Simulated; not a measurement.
# SrFeO2, PBE0: a self-consistent calculation at fixed positions

Program: an electronic-structure code (development build), plane waves with its own PAW datasets. The cell matches entry 4124111 of the Crystallography Open Database, at 1.040 times its volume per atom.

## Input

Lengths are in Å, energies in eV and positions fractional. Keys for the starting density, mixing and convergence are left out.

```yaml
crystal:
  lattice:
    - [4.044144, 0.0, 0.0]
    - [0.0, 4.044144, 0.0]
    - [0.0, 0.0, 3.521019]
  atoms:
    - { symbol: Sr, position: [0.5, 0.5, 0.5] }
    - { symbol: Fe, position: [0.0, 0.0, 0.0], spin: 4.0 }
    - { symbol: O, position: [0.5, 0.0, 0.0] }
    - { symbol: O, position: [0.0, 0.5, 0.0] }
kpoints:
  mp_grid: { grid: [3, 3, 3], shift: [0, 0, 0] }
magnetization:
  spin_polarized: true
scf:
  occupations: { method: cold, width: 0.0117 }
hamiltonian:
  pseudopotentials: { kind: paw }
  xc: pbe0
basis:
  ecutwfc: 420
```

## Result

The hybrid ran on the mesh above. Its free energy and density were then corrected to a 5×5×5 mesh, by adding the change that a PBE run showed between the two meshes.

- Free energy: -9163.9930 eV per cell, -2290.9983 eV per atom (its zero depends on the PAW datasets)
- Valence electrons: 38
- k-points at the start of the run: 6
- Spin: collinear
- Total spin moment of the cell: about 4.6 μB

Electrons near each atom are the smooth valence density's integral over a sphere (radii in Å: Sr 1.40, Fe 1.40, O 0.95). The spheres may overlap, only waves up to 11 Å⁻¹ are summed, and the values aren't ionic charges. The spin moments are the program's own, from other spheres that don't overlap.

| Atom | Electrons | Spin moment, μB |
|---|---|---|
| Sr 1 | 8.07 | -0.01 |
| Fe 2 | 15.51 | 3.48 |
| O 3 | 5.73 | 0.15 |
| O 4 | 5.73 | 0.15 |

Long-wave Fourier components of the smooth valence density, as its integral over the cell times exp(-iG·r), in electrons:

| h k l | d, Å | Re | Im |
|---|---|---|---|
| 0 1 0 | 4.044 | 6.59 | 0.00 |
| 1 0 0 | 4.044 | 6.59 | 0.00 |
| 0 0 1 | 3.521 | 16.7 | 0.00 |
| 1 1 0 | 2.860 | 6.48 | 0.00 |
| 1 -1 0 | 2.860 | 6.48 | 0.00 |
| 0 1 1 | 2.656 | 14.4 | 0.00 |
| 0 1 -1 | 2.656 | 14.4 | 0.00 |
| 1 0 1 | 2.656 | 14.4 | 0.00 |
| 1 0 -1 | 2.656 | 14.4 | 0.00 |
| 1 1 1 | 2.220 | -0.68 | 0.00 |
| 1 1 -1 | 2.220 | -0.68 | 0.00 |
| 1 -1 1 | 2.220 | -0.68 | 0.00 |
| 1 -1 -1 | 2.220 | -0.68 | 0.00 |
| 0 2 0 | 2.022 | 17.1 | 0.00 |

This state isn't known to be the ground state. A hybrid can settle in a wrong state on a partly filled d or f shell, so these values are doubtful.
